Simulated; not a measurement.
# Li4O8Ga4, a composed functional: a self-consistent calculation at fixed positions

Program: an electronic-structure code (development build), plane waves with its own PAW datasets. The cell is strained, with displaced atoms. It was generated, and needn't be a real material.

## Input

Lengths are in Å, energies in eV and positions fractional. Keys for the starting density, mixing and convergence are left out.

```yaml
crystal:
  lattice:
    - [5.433272, 0.067603, 0.056326]
    - [0.079783, 6.563345, -0.021948]
    - [0.052255, -0.017253, 5.248866]
  atoms:
    - { symbol: Li, position: [0.395686, 0.131914, 0.496426] }
    - { symbol: Li, position: [0.555229, 0.87951, 0.032568] }
    - { symbol: Li, position: [0.107668, 0.613276, 0.986657] }
    - { symbol: Li, position: [0.935398, 0.368081, 0.520993] }
    - { symbol: O, position: [0.037144, 0.123507, 0.343355] }
    - { symbol: O, position: [0.881117, 0.862644, 0.890423] }
    - { symbol: O, position: [0.410982, 0.60521, 0.875168] }
    - { symbol: O, position: [0.567512, 0.407342, 0.376838] }
    - { symbol: Ga, position: [0.05522, 0.140202, 0.02141] }
    - { symbol: Ga, position: [0.875903, 0.883062, 0.481372] }
    - { symbol: Ga, position: [0.387409, 0.629224, 0.49111] }
    - { symbol: Ga, position: [0.580373, 0.382858, 0.030175] }
    - { symbol: O, position: [0.426138, 0.152374, 0.870258] }
    - { symbol: O, position: [0.547075, 0.867076, 0.427711] }
    - { symbol: O, position: [0.106985, 0.646508, 0.392862] }
    - { symbol: O, position: [0.892275, 0.339588, 0.892742] }
kpoints:
  mp_grid: { grid: [4, 3, 4], shift: [0.5, 0.5, 0.5] }
magnetization:
  spin_polarized: false
scf:
  occupations: { method: fermi_dirac }
  lower_state_search: "off"
hamiltonian:
  pseudopotentials: { kind: paw }
  xc: { exchange: { slater: 0.33, rpw86: 0.67 }, correlation: pbe }
basis:
  ecutwfc: 420
```

## Result

- Free energy: -20409.0236 eV per cell, -1275.5640 eV per atom (its zero depends on the PAW datasets)
- Energy extrapolated to zero smearing: -20409.0236 eV per cell
- Valence electrons: 112
- k-points at the start of the run: 24
- Spin: not polarised

Electrons near each atom are the smooth valence density's integral over a sphere (radii in Å: Li 1.40, O 0.95, Ga 1.40). The spheres may overlap, only waves up to 11 Å⁻¹ are summed, and the values aren't ionic charges.

| Atom | Electrons |
|---|---|
| Li 1 | 3.32 |
| Li 2 | 3.33 |
| Li 3 | 3.66 |
| Li 4 | 3.31 |
| O 5 | 5.78 |
| O 6 | 5.55 |
| O 7 | 5.69 |
| O 8 | 5.73 |
| Ga 9 | 13.41 |
| Ga 10 | 12.52 |
| Ga 11 | 13.90 |
| Ga 12 | 13.15 |
| O 13 | 5.59 |
| O 14 | 5.75 |
| O 15 | 5.82 |
| O 16 | 5.81 |

Long-wave Fourier components of the smooth valence density, as the integral over the cell of the density times exp(-iG·r), in electrons:

| h k l | d, Å | Re | Im |
|---|---|---|---|
| 0 1 0 | 6.562 | -1.55 | -0.85 |
| 1 0 0 | 5.431 | -1.91 | 1.97 |
| 0 0 1 | 5.248 | -0.07 | -4.76 |
| 1 1 0 | 4.236 | 23.8 | 2.45 |
| 1 -1 0 | 4.134 | 18.9 | 9.40 |
| 0 1 -1 | 4.112 | -1.14 | -26.0 |
| 0 1 1 | 4.085 | -2.08 | -26.9 |
| 1 0 1 | 3.813 | 1.92 | 0.73 |
| 1 0 -1 | 3.736 | 2.80 | 4.65 |
| 1 1 1 | 3.315 | 0.09 | -16.6 |
| 0 2 0 | 3.281 | -3.36 | -0.26 |
| 1 -1 1 | 3.280 | 2.26 | -15.1 |
| 1 1 -1 | 3.278 | 4.48 | -5.26 |
| 1 -1 -1 | 3.216 | 2.74 | -7.97 |

This state isn't known to be the ground state.
